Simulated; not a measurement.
# I8Au2Li2, PBE: a self-consistent calculation at fixed positions

Program: an electronic-structure code (development build), plane waves with its own PAW datasets. The cell is disordered. It was generated, and needn't be a real material.

## Input

Lengths are in Å, energies in eV and positions fractional. Keys for the starting density, mixing and convergence are left out.

```yaml
crystal:
  lattice:
    - [6.719561, 0.171868, 0.231197]
    - [-0.89829, 8.640744, -0.483479]
    - [0.294513, 1.271304, 7.094429]
  atoms:
    - { symbol: I, position: [0.591098, 0.757734, 0.193049] }
    - { symbol: I, position: [0.990471, 0.6581, 0.957086] }
    - { symbol: I, position: [0.589721, 0.118626, 0.279254] }
    - { symbol: I, position: [0.192848, 0.951979, 0.118302] }
    - { symbol: Au, position: [0.274203, 0.561569, 0.608413] }
    - { symbol: Au, position: [0.602377, 0.853848, 0.640133] }
    - { symbol: I, position: [0.992107, 0.278958, 0.023406] }
    - { symbol: I, position: [0.090851, 0.901895, 0.569443] }
    - { symbol: I, position: [0.350973, 0.178274, 0.728679] }
    - { symbol: I, position: [0.956315, 0.280159, 0.506089] }
    - { symbol: Li, position: [0.356801, 0.421588, 0.224947] }
    - { symbol: Li, position: [0.649718, 0.449487, 0.813531] }
kpoints:
  mp_grid: { grid: [3, 2, 3], shift: [0.0, 0.5, 0.5] }
magnetization:
  spin_polarized: false
scf:
  occupations: { method: fermi_dirac }
  lower_state_search: "off"
hamiltonian:
  pseudopotentials: { kind: paw }
  xc: pbe
basis:
  ecutwfc: 420
```

## Result

- Free energy: -86808.8678 eV per cell, -7234.0723 eV per atom (its zero depends on the PAW datasets)
- Energy extrapolated to zero smearing: -86808.7038 eV per cell
- Valence electrons: 180
- k-points at the start of the run: 9
- Spin: not polarised

Electrons near each atom are the smooth valence density's integral over a sphere (radii in Å: I 1.40, Au 1.40, Li 1.40). The spheres may overlap, only waves up to 11 Å⁻¹ are summed, and the values aren't ionic charges.

| Atom | Electrons |
|---|---|
| I 1 | 15.00 |
| I 2 | 14.98 |
| I 3 | 15.00 |
| I 4 | 14.97 |
| Au 5 | 17.57 |
| Au 6 | 17.54 |
| I 7 | 15.00 |
| I 8 | 14.96 |
| I 9 | 14.98 |
| I 10 | 15.01 |
| Li 11 | 2.25 |
| Li 12 | 2.26 |

Long-wave Fourier components of the smooth valence density, as the integral over the cell of the density times exp(-iG·r), in electrons:

| h k l | d, Å | Re | Im |
|---|---|---|---|
| 0 1 0 | 8.607 | 22.2 | 5.69 |
| 0 0 1 | 7.136 | -10.7 | 8.46 |
| 1 0 0 | 6.678 | 8.90 | -18.9 |
| 0 1 1 | 5.860 | -9.22 | -10.6 |
| 1 -1 0 | 5.521 | -12.0 | 15.0 |
| 0 1 -1 | 5.188 | -2.95 | 14.7 |
| 1 0 1 | 5.109 | 33.8 | 11.2 |
| 1 1 0 | 5.061 | -16.8 | -11.8 |
| 1 0 -1 | 4.672 | -3.46 | -2.46 |
| 1 1 1 | 4.431 | -25.8 | -20.7 |
| 1 -1 -1 | 4.378 | -2.33 | -33.0 |
| 1 -1 1 | 4.356 | 2.12 | -15.2 |
| 0 2 0 | 4.303 | -24.7 | 2.19 |
| 0 2 1 | 3.904 | -11.0 | -11.1 |

This state isn't known to be the ground state.
